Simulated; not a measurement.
# Cu2Ca6N6, a composed functional +U: a self-consistent calculation at fixed positions

Program: an electronic-structure code (development build), plane waves with its own PAW datasets. The cell is a known structure type with other elements put in, at an estimated volume. It was generated, and needn't be a real material.

## Input

Lengths are in Å, energies in eV and positions fractional. Keys for the starting density, mixing and convergence are left out.

```yaml
crystal:
  lattice:
    - [6.80545225, 0.0, 0.0]
    - [0.0, 5.13068437, 0.0]
    - [1.31311675, 0.0, 6.68065964]
  atoms:
    - { symbol: Cu, position: [0.8028, 0.25, 0.3028] }
    - { symbol: Cu, position: [0.1972, 0.75, 0.6972] }
    - { symbol: Ca, position: [0.3915, 0.25, 0.8915] }
    - { symbol: Ca, position: [0.6085, 0.75, 0.1085] }
    - { symbol: Ca, position: [0.9021, 0.25, 0.8297] }
    - { symbol: Ca, position: [0.0979, 0.75, 0.1703] }
    - { symbol: Ca, position: [0.3298, 0.25, 0.4022] }
    - { symbol: Ca, position: [0.6702, 0.75, 0.5978] }
    - { symbol: "N", position: [0.6268, 0.25, 0.1271] }
    - { symbol: "N", position: [0.3732, 0.75, 0.8729] }
    - { symbol: "N", position: [0.318, 0.75, 0.4315] }
    - { symbol: "N", position: [0.682, 0.25, 0.5685] }
    - { symbol: "N", position: [0.9317, 0.75, 0.8159] }
    - { symbol: "N", position: [0.0683, 0.25, 0.1841] }
kpoints:
  mp_grid: { grid: [3, 4, 3], shift: [0.5, 0.0, 0.5] }
magnetization:
  spin_polarized: false
scf:
  occupations: { method: methfessel_paxton, width: 0.0492 }
  lower_state_search: "off"
hamiltonian:
  pseudopotentials: { kind: paw }
  xc: { exchange: b88, correlation: lyp }
  hubbard:
    projectors: all-electron-ortho-atomic
    sites: [{ species: Cu, l: d, u_eff: 4.41 }]
basis:
  ecutwfc: 420
```

## Result

- Free energy: -26521.4255 eV per cell, -1894.3875 eV per atom (its zero depends on the PAW datasets)
- Energy extrapolated to zero smearing: -26521.4253 eV per cell
- Valence electrons: 128
- k-points at the start of the run: 15
- Spin: not polarised

Electrons near each atom are the smooth valence density's integral over a sphere (radii in Å: Cu 1.40, Ca 1.40, N 1.02). The spheres may overlap, only waves up to 11 Å⁻¹ are summed, and the values aren't ionic charges.

| Atom | Electrons |
|---|---|
| Cu 1 | 19.58 |
| Cu 2 | 19.58 |
| Ca 3 | 8.53 |
| Ca 4 | 8.53 |
| Ca 5 | 8.53 |
| Ca 6 | 8.53 |
| Ca 7 | 8.53 |
| Ca 8 | 8.53 |
| N 9 | 4.78 |
| N 10 | 4.78 |
| N 11 | 4.73 |
| N 12 | 4.73 |
| N 13 | 4.73 |
| N 14 | 4.73 |

Eigenvalues of the Hubbard occupation matrices (for one spin):

- Cu 1 3d: 0.84 0.95 0.96 0.99 1.00
- Cu 2 3d: 0.84 0.95 0.96 0.99 1.00

Long-wave Fourier components of the smooth valence density, as its integral over the cell times exp(-iG·r), in electrons:

| h k l | d, Å | Re | Im |
|---|---|---|---|
| 0 0 1 | 6.681 | -2.17 | 0.00 |
| 1 0 0 | 6.678 | 2.02 | 0.00 |
| 1 0 1 | 5.257 | 20.1 | 0.00 |
| 1 0 -1 | 4.324 | -16.7 | 0.00 |
| 0 1 1 | 4.069 | -28.1 | 0.00 |
| 0 1 -1 | 4.069 | 28.1 | 0.00 |
| 1 1 0 | 4.069 | 28.1 | 0.00 |
| 1 -1 0 | 4.069 | -28.1 | 0.00 |
| 1 1 1 | 3.672 | -14.3 | 0.00 |
| 1 -1 1 | 3.672 | 14.3 | 0.00 |
| 0 0 2 | 3.340 | -24.1 | 0.00 |
| 2 0 0 | 3.339 | -23.9 | 0.00 |
| 1 1 -1 | 3.307 | 0.07 | 0.00 |
| 1 -1 -1 | 3.307 | -0.07 | 0.00 |

This state isn't known to be the ground state.
